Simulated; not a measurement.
# Ga4Cl8H4, PBEsol: a self-consistent calculation at fixed positions

Program: an electronic-structure code (development build), plane waves with its own PAW datasets. The cell is a slab in vacuum. It was generated, and needn't be a real material.

## Input

Lengths are in Å, energies in eV and positions fractional. Keys for the starting density, mixing and convergence are left out.

```yaml
crystal:
  lattice:
    - [6.183721, 0.0, 0.0]
    - [3.085678, 5.939979, 0.0]
    - [0.0, 0.0, 24.79475346]
  atoms:
    - { symbol: Ga, position: [0.35058, 0.737506, 0.36912856] }
    - { symbol: Ga, position: [0.009072, 0.737309, 0.63001109] }
    - { symbol: Ga, position: [0.70006, 0.265057, 0.43131651] }
    - { symbol: Ga, position: [0.131404, 0.265643, 0.56620529] }
    - { symbol: Cl, position: [0.966274, 0.776031, 0.36975746] }
    - { symbol: Cl, position: [0.34202, 0.774731, 0.63154009] }
    - { symbol: Cl, position: [0.069586, 0.223651, 0.43221661] }
    - { symbol: Cl, position: [0.820368, 0.212766, 0.56650143] }
    - { symbol: Cl, position: [0.475689, 0.638326, 0.45508851] }
    - { symbol: Cl, position: [0.987429, 0.634351, 0.54198052] }
    - { symbol: Cl, position: [0.579256, 0.362003, 0.34281446] }
    - { symbol: Cl, position: [0.163081, 0.360627, 0.65718554] }
    - { symbol: H, position: [0.426467, 0.883283, 0.34640551] }
    - { symbol: H, position: [0.793445, 0.871578, 0.65102512] }
    - { symbol: H, position: [0.623115, 0.123315, 0.4523586] }
    - { symbol: H, position: [0.364143, 0.12393, 0.54610773] }
kpoints:
  mp_grid: { grid: [4, 3, 1], shift: [0.0, 0.0, 0.0] }
magnetization:
  spin_polarized: false
scf:
  occupations: { method: fermi_dirac }
  lower_state_search: "off"
hamiltonian:
  pseudopotentials: { kind: paw }
  xc: pbesol
efield:
  axis: 3
  dipole_correction: true
  amplitude: 0.296
basis:
  ecutwfc: 420
```

## Result

- Free energy: -23531.9144 eV per cell, -1470.7447 eV per atom (its zero depends on the PAW datasets)
- Energy extrapolated to zero smearing: -23531.9144 eV per cell
- Valence electrons: 112
- k-points at the start of the run: 7
- Spin: not polarised

Electrons near each atom are the smooth valence density's integral over a sphere (radii in Å: Ga 1.40, Cl 1.28, H 0.66). The spheres may overlap, only waves up to 11 Å⁻¹ are summed, and the values aren't ionic charges.

| Atom | Electrons |
|---|---|
| Ga 1 | 12.43 |
| Ga 2 | 12.53 |
| Ga 3 | 12.55 |
| Ga 4 | 12.55 |
| Cl 5 | 6.18 |
| Cl 6 | 6.21 |
| Cl 7 | 6.22 |
| Cl 8 | 6.26 |
| Cl 9 | 6.25 |
| Cl 10 | 6.25 |
| Cl 11 | 6.24 |
| Cl 12 | 6.22 |
| H 13 | 0.75 |
| H 14 | 0.80 |
| H 15 | 0.78 |
| H 16 | 0.74 |

Long-wave Fourier components of the smooth valence density, as its integral over the cell times exp(-iG·r), in electrons:

| h k l | d, Å | Re | Im |
|---|---|---|---|
| 0 0 1 | 24.795 | -87.2 | -0.45 |
| 0 0 2 | 12.397 | 30.0 | 0.59 |
| 0 0 3 | 8.265 | 22.4 | -0.35 |
| 0 0 4 | 6.199 | -42.5 | -0.09 |
| 0 1 0 | 5.940 | -12.4 | -0.02 |
| 0 1 1 | 5.777 | 9.17 | 4.81 |
| 0 1 -1 | 5.777 | 9.43 | 4.56 |
| 1 0 0 | 5.487 | 15.1 | -10.3 |
| 1 1 0 | 5.483 | 17.5 | 0.02 |
| 1 0 1 | 5.358 | -4.87 | 26.0 |
| 1 0 -1 | 5.358 | -21.3 | -14.6 |
| 0 1 2 | 5.357 | -2.55 | -15.5 |
| 0 1 -2 | 5.357 | -2.95 | -15.0 |
| 1 1 1 | 5.354 | -18.6 | -18.1 |

This state isn't known to be the ground state.
